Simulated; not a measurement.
# Ge2H2Br2, PBE: a self-consistent calculation at fixed positions

Program: an electronic-structure code (development build), plane waves with its own PAW datasets. The cell is a known structure type with other elements put in, at an estimated volume. It was generated, and needn't be a real material.

## Input

Lengths are in Å, energies in eV and positions fractional. Keys for the starting density, mixing and convergence are left out.

```yaml
crystal:
  lattice:
    - [4.106608, 0.0, 0.0]
    - [0.0, 4.106608, 0.0]
    - [0.0, 0.0, 6.683586]
  atoms:
    - { symbol: Ge, position: [0.0, 0.5, 0.175], spin: 0.1667 }
    - { symbol: Ge, position: [0.5, 0.0, 0.825], spin: 0.1667 }
    - { symbol: H, position: [0.0, 0.0, 0.0], spin: 0.1667 }
    - { symbol: H, position: [0.5, 0.5, 0.0], spin: 0.1667 }
    - { symbol: Br, position: [0.0, 0.5, 0.67], spin: 0.1667 }
    - { symbol: Br, position: [0.5, 0.0, 0.33], spin: 0.1667 }
kpoints:
  mp_grid: { grid: [5, 5, 3], shift: [0.5, 0.5, 0.0] }
magnetization:
  spin_polarized: true
scf:
  occupations: { method: fermi_dirac, width: 0.0431 }
hamiltonian:
  pseudopotentials: { kind: paw }
  xc: pbe
basis:
  ecutwfc: 420
total_charge: -1.0
```

## Result

- Free energy: -14180.3009 eV per cell, -2363.3835 eV per atom (its zero depends on the PAW datasets)
- Energy extrapolated to zero smearing: -14180.2871 eV per cell
- Valence electrons: 45
- k-points at the start of the run: 12
- Spin: collinear, with every site's spin moment under 0.01 μB

Electrons near each atom are the smooth valence density's integral over a sphere (radii in Å: Ge 1.40, H 0.66, Br 1.40). The spheres may overlap, only waves up to 11 Å⁻¹ are summed, and the values aren't ionic charges.

| Atom | Electrons |
|---|---|
| Ge 1 | 12.45 |
| Ge 2 | 12.45 |
| H 3 | 0.59 |
| H 4 | 0.59 |
| Br 5 | 6.14 |
| Br 6 | 6.14 |

Long-wave Fourier components of the smooth valence density, as its integral over the cell times exp(-iG·r), in electrons:

| h k l | d, Å | Re | Im |
|---|---|---|---|
| 0 0 1 | 6.684 | 7.74 | 0.00 |
| 0 1 1 | 3.499 | 0.00 | 12.0 |
| 0 1 -1 | 3.499 | 0.00 | -12.0 |
| 1 0 1 | 3.499 | 0.00 | -12.0 |
| 1 0 -1 | 3.499 | 0.00 | 12.0 |
| 0 0 2 | 3.342 | -14.0 | 0.00 |
| 1 1 0 | 2.904 | -22.8 | 0.00 |
| 1 -1 0 | 2.904 | -22.8 | 0.00 |
| 1 1 1 | 2.663 | -4.67 | 0.00 |
| 1 1 -1 | 2.663 | -4.67 | 0.00 |
| 1 -1 1 | 2.663 | -4.67 | 0.00 |
| 1 -1 -1 | 2.663 | -4.67 | 0.00 |
| 0 1 2 | 2.592 | 0.00 | 17.7 |
| 0 1 -2 | 2.592 | 0.00 | -17.7 |

This state isn't known to be the ground state.
